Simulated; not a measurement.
# Ag2F2Cl, r2SCAN: a self-consistent calculation at fixed positions

Program: an electronic-structure code (development build), plane waves with its own PAW datasets. The cell is a crystal's, with a point defect. It was generated, and needn't be a real material.

## Input

Lengths are in Å, energies in eV and positions fractional. Keys for the starting density, mixing and convergence are left out.

```yaml
crystal:
  lattice:
    - [-2.843488, 5.891455, 2.779788]
    - [2.63781, -0.023529, 2.621168]
    - [2.684849, 2.901692, -0.070567]
  atoms:
    - { symbol: Ag, position: [0.986751, 0.903004, 0.040823] }
    - { symbol: Ag, position: [0.476777, 0.496132, 0.042464] }
    - { symbol: F, position: [0.222941, 0.753094, 0.525895] }
    - { symbol: F, position: [0.765046, 0.2681, 0.46857] }
    - { symbol: Cl, position: [0.117796, 0.345952, 0.225823] }
kpoints:
  mp_grid: { grid: [3, 6, 6], shift: [0.5, 0.5, 0.5] }
magnetization:
  spin_polarized: false
scf:
  occupations: { method: fermi_dirac, width: 0.0141 }
  lower_state_search: "off"
hamiltonian:
  pseudopotentials: { kind: paw }
  xc: r2scan
basis:
  ecutwfc: 500
```

## Result

- Free energy: -17906.5409 eV per cell, -3581.3082 eV per atom (its zero depends on the PAW datasets)
- Energy extrapolated to zero smearing: -17906.5391 eV per cell
- Valence electrons: 59
- k-points at the start of the run: 54
- Spin: not polarised

Electrons near each atom are the smooth valence density's integral over a sphere (radii in Å: Ag 1.40, F 0.96, Cl 1.28). The spheres may overlap, only waves up to 11 Å⁻¹ are summed, and the values aren't ionic charges.

| Atom | Electrons |
|---|---|
| Ag 1 | 18.10 |
| Ag 2 | 17.79 |
| F 3 | 6.68 |
| F 4 | 6.65 |
| Cl 5 | 6.46 |

Long-wave Fourier components of the smooth valence density, as its integral over the cell times exp(-iG·r), in electrons:

| h k l | d, Å | Re | Im |
|---|---|---|---|
| 1 0 0 | 6.576 | 6.31 | -5.09 |
| 1 0 1 | 3.476 | -1.89 | -4.21 |
| 2 0 0 | 3.288 | 15.3 | 1.38 |
| 0 0 1 | 3.240 | 14.9 | -10.9 |
| 0 1 0 | 3.227 | -5.13 | 4.10 |
| 0 1 1 | 3.223 | -5.37 | 9.53 |
| 1 -1 0 | 3.156 | 13.6 | -2.45 |
| 1 1 1 | 3.123 | 12.1 | 7.73 |
| 2 0 1 | 2.929 | 32.4 | -0.61 |
| 1 -1 -1 | 2.709 | 29.3 | 3.02 |
| 1 1 0 | 2.693 | 27.8 | 8.49 |
| 2 -1 0 | 2.574 | -0.71 | -6.40 |
| 1 0 -1 | 2.548 | -0.76 | 0.73 |
| 2 1 1 | 2.539 | -1.84 | 7.23 |

This state isn't known to be the ground state.
